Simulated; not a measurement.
# ZrRu4, r2SCAN: a self-consistent calculation at fixed positions

Program: an electronic-structure code (development build), plane waves with its own PAW datasets. The cell is a crystal's, with a point defect. It was generated, and needn't be a real material.

## Input

Lengths are in Å, energies in eV and positions fractional. Keys for the starting density, mixing and convergence are left out.

```yaml
crystal:
  lattice:
    - [-0.125074, 3.68998, 3.553493]
    - [3.433539, -0.145663, 3.574083]
    - [3.304262, 3.581293, -0.016386]
  atoms:
    - { symbol: Zr, position: [0.016694, 0.040975, 0.954175] }
    - { symbol: Ru, position: [0.63602, 0.644811, 0.633272] }
    - { symbol: Ru, position: [0.153339, 0.586639, 0.621715] }
    - { symbol: Ru, position: [0.594442, 0.655285, 0.116655] }
    - { symbol: Ru, position: [0.632751, 0.107994, 0.637636] }
kpoints:
  mp_grid: { grid: [4, 4, 5], shift: [0.0, 0.0, 0.0] }
magnetization:
  spin_polarized: false
scf:
  occupations: { method: fermi_dirac }
  lower_state_search: "off"
hamiltonian:
  pseudopotentials: { kind: paw }
  xc: r2scan
basis:
  ecutwfc: 500
```

## Result

- Free energy: -27755.0544 eV per cell, -5551.0109 eV per atom (its zero depends on the PAW datasets)
- Energy extrapolated to zero smearing: -27754.9565 eV per cell
- Valence electrons: 76
- k-points at the start of the run: 42
- Spin: not polarised

Electrons near each atom are the smooth valence density's integral over a sphere (radii in Å: Zr 1.40, Ru 1.40). The spheres may overlap, only waves up to 11 Å⁻¹ are summed, and the values aren't ionic charges.

| Atom | Electrons |
|---|---|
| Zr 1 | 9.99 |
| Ru 2 | 15.68 |
| Ru 3 | 15.51 |
| Ru 4 | 15.65 |
| Ru 5 | 15.57 |

Long-wave Fourier components of the smooth valence density, as its integral over the cell times exp(-iG·r), in electrons:

| h k l | d, Å | Re | Im |
|---|---|---|---|
| 0 1 0 | 4.228 | -7.50 | 16.3 |
| 1 0 0 | 4.197 | -11.3 | 14.1 |
| 0 0 1 | 4.029 | -7.93 | 20.4 |
| 1 1 1 | 4.006 | -6.24 | -20.6 |
| 1 0 1 | 3.701 | 3.28 | 1.04 |
| 1 1 0 | 3.572 | 3.00 | -2.25 |
| 0 1 1 | 3.425 | 8.70 | 0.64 |
| 1 -1 0 | 2.608 | 4.94 | 9.10 |
| 0 1 -1 | 2.583 | 4.28 | -0.89 |
| 2 1 1 | 2.557 | 4.85 | 3.97 |
| 1 2 1 | 2.473 | 4.27 | 2.13 |
| 1 0 -1 | 2.471 | 4.34 | -1.12 |
| 1 1 2 | 2.429 | 4.70 | 2.47 |
| 1 -1 1 | 2.261 | 11.4 | -8.26 |

This state isn't known to be the ground state.
